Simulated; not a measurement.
# Se4Tl2Al2, r2SCAN: a self-consistent calculation at fixed positions

Program: an electronic-structure code (development build), plane waves with its own PAW datasets. The cell is a known structure type with other elements put in, at an estimated volume. It was generated, and needn't be a real material.

## Input

Lengths are in Å, energies in eV and positions fractional. Keys for the starting density, mixing and convergence are left out.

```yaml
crystal:
  lattice:
    - [3.221106, 5.579114, 0.0]
    - [-3.221106, 5.579114, 0.0]
    - [-3.221106, 1.859701, 5.535569]
  atoms:
    - { symbol: Se, position: [0.5, 0.5, 0.0] }
    - { symbol: Se, position: [0.0, 0.5, 0.0] }
    - { symbol: Se, position: [0.5, 0.0, 0.0] }
    - { symbol: Se, position: [0.5, 0.0, 0.5] }
    - { symbol: Tl, position: [0.123, 0.754, 0.369] }
    - { symbol: Tl, position: [0.877, 0.246, 0.631] }
    - { symbol: Al, position: [0.381, 0.238, 0.143] }
    - { symbol: Al, position: [0.619, 0.762, 0.857] }
kpoints:
  mp_grid: { grid: [4, 4, 3], shift: [0.0, 0.0, 0.5] }
magnetization:
  spin_polarized: false
scf:
  occupations: { method: gaussian, width: 0.0536 }
  lower_state_search: "off"
hamiltonian:
  pseudopotentials: { kind: paw }
  xc: r2scan
basis:
  ecutwfc: 500
```

## Result

- Free energy: -45906.5725 eV per cell, -5738.3216 eV per atom (its zero depends on the PAW datasets)
- Energy extrapolated to zero smearing: -45906.5725 eV per cell
- Valence electrons: 96
- k-points at the start of the run: 17
- Spin: not polarised

Electrons near each atom are the smooth valence density's integral over a sphere (radii in Å: Se 1.40, Tl 1.40, Al 1.40). The spheres may overlap, only waves up to 11 Å⁻¹ are summed, and the values aren't ionic charges.

| Atom | Electrons |
|---|---|
| Se 1 | 15.65 |
| Se 2 | 15.65 |
| Se 3 | 15.65 |
| Se 4 | 15.67 |
| Tl 5 | 11.09 |
| Tl 6 | 11.09 |
| Al 7 | 4.31 |
| Al 8 | 4.31 |

Long-wave Fourier components of the smooth valence density, as the integral over the cell of the density times exp(-iG·r), in electrons:

| h k l | d, Å | Re | Im |
|---|---|---|---|
| 0 0 1 | 5.536 | 16.7 | 0.00 |
| 0 1 1 | 5.289 | -16.1 | 0.00 |
| 1 1 0 | 5.289 | -16.1 | 0.00 |
| 1 0 0 | 5.289 | -16.1 | 0.00 |
| 1 1 1 | 4.631 | 0.64 | 0.00 |
| 1 0 -1 | 4.631 | 0.64 | 0.00 |
| 0 1 0 | 4.631 | 0.64 | 0.00 |
| 0 1 2 | 3.331 | -16.6 | 0.00 |
| 1 0 1 | 3.331 | -16.6 | 0.00 |
| 1 1 -1 | 3.331 | -16.6 | 0.00 |
| 2 1 0 | 3.221 | 16.0 | 0.00 |
| 1 2 1 | 3.221 | 16.0 | 0.00 |
| 1 -1 -1 | 3.221 | 16.0 | 0.00 |
| 1 0 -2 | 2.854 | -30.5 | 0.00 |

This state isn't known to be the ground state.
